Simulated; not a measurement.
# Ni9, r2SCAN: a self-consistent calculation at fixed positions

Program: an electronic-structure code (development build), plane waves with its own PAW datasets. The system is an isolated atom, molecule or cluster in a periodic box.

## Input

Lengths are in Å, energies in eV and positions fractional. Keys for the starting density, mixing and convergence are left out.

```yaml
crystal:
  lattice:
    - [12.941059, 0.0, 0.0]
    - [0.0, 13.11471, 0.0]
    - [0.0, 0.0, 14.0173]
  atoms:
    - { symbol: Ni, position: [0.607408134, 0.462973063, 0.636802116] }
    - { symbol: Ni, position: [0.621030255, 0.626048157, 0.556971729] }
    - { symbol: Ni, position: [0.46703976, 0.583150548, 0.650127348] }
    - { symbol: Ni, position: [0.426800401, 0.40602293, 0.63343851] }
    - { symbol: Ni, position: [0.570126825, 0.592038168, 0.36749556] }
    - { symbol: Ni, position: [0.496337087, 0.504127749, 0.503228871] }
    - { symbol: Ni, position: [0.531800911, 0.41597907, 0.349872652] }
    - { symbol: Ni, position: [0.393330077, 0.537817365, 0.362231424] }
    - { symbol: Ni, position: [0.378969745, 0.373951843, 0.443275438] }
kpoints:
  mp_grid: { grid: [1, 1, 1], shift: [0.0, 0.0, 0.0] }
magnetization:
  spin_polarized: false
scf:
  occupations: { method: fermi_dirac, width: 0.0341 }
  lower_state_search: "off"
hamiltonian:
  pseudopotentials: { kind: paw }
  xc: r2scan
basis:
  ecutwfc: 500
```

## Result

- Free energy: -52584.5065 eV per cell, -5842.7229 eV per atom (its zero depends on the PAW datasets)
- Energy extrapolated to zero smearing: -52584.4141 eV per cell
- Valence electrons: 162
- k-points at the start of the run: 1
- Spin: not polarised

Electrons near each atom are the smooth valence density's integral over a sphere (radii in Å: Ni 1.38). The spheres may overlap, only waves up to 11 Å⁻¹ are summed, and the values aren't ionic charges.

| Atom | Electrons |
|---|---|
| Ni 1 | 17.28 |
| Ni 2 | 17.24 |
| Ni 3 | 17.32 |
| Ni 4 | 17.24 |
| Ni 5 | 17.25 |
| Ni 6 | 17.70 |
| Ni 7 | 17.29 |
| Ni 8 | 17.29 |
| Ni 9 | 17.23 |

Long-wave Fourier components of the smooth valence density, as its integral over the cell times exp(-iG·r), in electrons:

| h k l | d, Å | Re | Im |
|---|---|---|---|
| 0 0 1 | 14.017 | -119 | 0.39 |
| 0 1 0 | 13.115 | -137 | 0.28 |
| 1 0 0 | 12.941 | -138 | -0.78 |
| 0 1 1 | 9.577 | 97.4 | -0.69 |
| 0 1 -1 | 9.577 | 102 | -0.03 |
| 1 0 1 | 9.508 | 92.1 | 0.36 |
| 1 0 -1 | 9.508 | 108 | 0.78 |
| 1 1 0 | 9.211 | 100 | 0.29 |
| 1 -1 0 | 9.211 | 134 | 1.01 |
| 1 1 1 | 7.698 | -59.1 | -0.09 |
| 1 1 -1 | 7.698 | -78.8 | -0.06 |
| 1 -1 1 | 7.698 | -95.8 | -0.50 |
| 1 -1 -1 | 7.698 | -106 | -1.29 |
| 0 0 2 | 7.009 | 23.8 | -0.75 |

This state isn't known to be the ground state.
